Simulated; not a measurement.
# Os2Ge4, r2SCAN: a self-consistent calculation at fixed positions

Program: an electronic-structure code (development build), plane waves with its own PAW datasets. The cell is a known structure type with other elements put in, at an estimated volume. It was generated, and needn't be a real material.

## Input

Lengths are in Å, energies in eV and positions fractional. Keys for the starting density, mixing and convergence are left out.

```yaml
crystal:
  lattice:
    - [5.143572, 0.0, 0.0]
    - [0.0, 5.951226, 0.0]
    - [0.0, 0.0, 2.94254]
  atoms:
    - { symbol: Os, position: [0.0, 0.0, 0.0] }
    - { symbol: Os, position: [0.5, 0.5, 0.5] }
    - { symbol: Ge, position: [0.1634, 0.3723, 0.0] }
    - { symbol: Ge, position: [0.8366, 0.6277, 0.0] }
    - { symbol: Ge, position: [0.6634, 0.1277, 0.5] }
    - { symbol: Ge, position: [0.3366, 0.8723, 0.5] }
kpoints:
  mp_grid: { grid: [4, 3, 6], shift: [0.5, 0.0, 0.0] }
magnetization:
  spin_polarized: false
scf:
  occupations: { method: fermi_dirac, width: 0.0551 }
  lower_state_search: "off"
hamiltonian:
  pseudopotentials: { kind: paw }
  xc: r2scan
basis:
  ecutwfc: 500
```

## Result

- Free energy: -40003.5395 eV per cell, -6667.2566 eV per atom (its zero depends on the PAW datasets)
- Energy extrapolated to zero smearing: -40003.5203 eV per cell
- Valence electrons: 88
- k-points at the start of the run: 16
- Spin: not polarised

Electrons near each atom are the smooth valence density's integral over a sphere (radii in Å: Os 1.40, Ge 1.40). The spheres may overlap, only waves up to 11 Å⁻¹ are summed, and the values aren't ionic charges.

| Atom | Electrons |
|---|---|
| Os 1 | 15.46 |
| Os 2 | 15.46 |
| Ge 3 | 13.57 |
| Ge 4 | 13.57 |
| Ge 5 | 13.57 |
| Ge 6 | 13.57 |

Long-wave Fourier components of the smooth valence density, as its integral over the cell times exp(-iG·r), in electrons:

| h k l | d, Å | Re | Im |
|---|---|---|---|
| 1 1 0 | 3.892 | 6.95 | 0.00 |
| 1 -1 0 | 3.892 | 6.95 | 0.00 |
| 0 2 0 | 2.976 | 16.9 | 0.00 |
| 0 1 1 | 2.638 | -9.02 | 0.00 |
| 0 1 -1 | 2.638 | -9.02 | 0.00 |
| 1 2 0 | 2.576 | 30.1 | 0.00 |
| 1 -2 0 | 2.576 | -30.1 | 0.00 |
| 2 0 0 | 2.572 | -1.06 | 0.00 |
| 1 0 1 | 2.554 | 33.4 | 0.00 |
| 1 0 -1 | 2.554 | 33.4 | 0.00 |
| 2 1 0 | 2.361 | -21.1 | 0.00 |
| 2 -1 0 | 2.361 | 21.1 | 0.00 |
| 1 1 1 | 2.347 | -20.2 | 0.00 |
| 1 1 -1 | 2.347 | -20.2 | 0.00 |

This state isn't known to be the ground state.
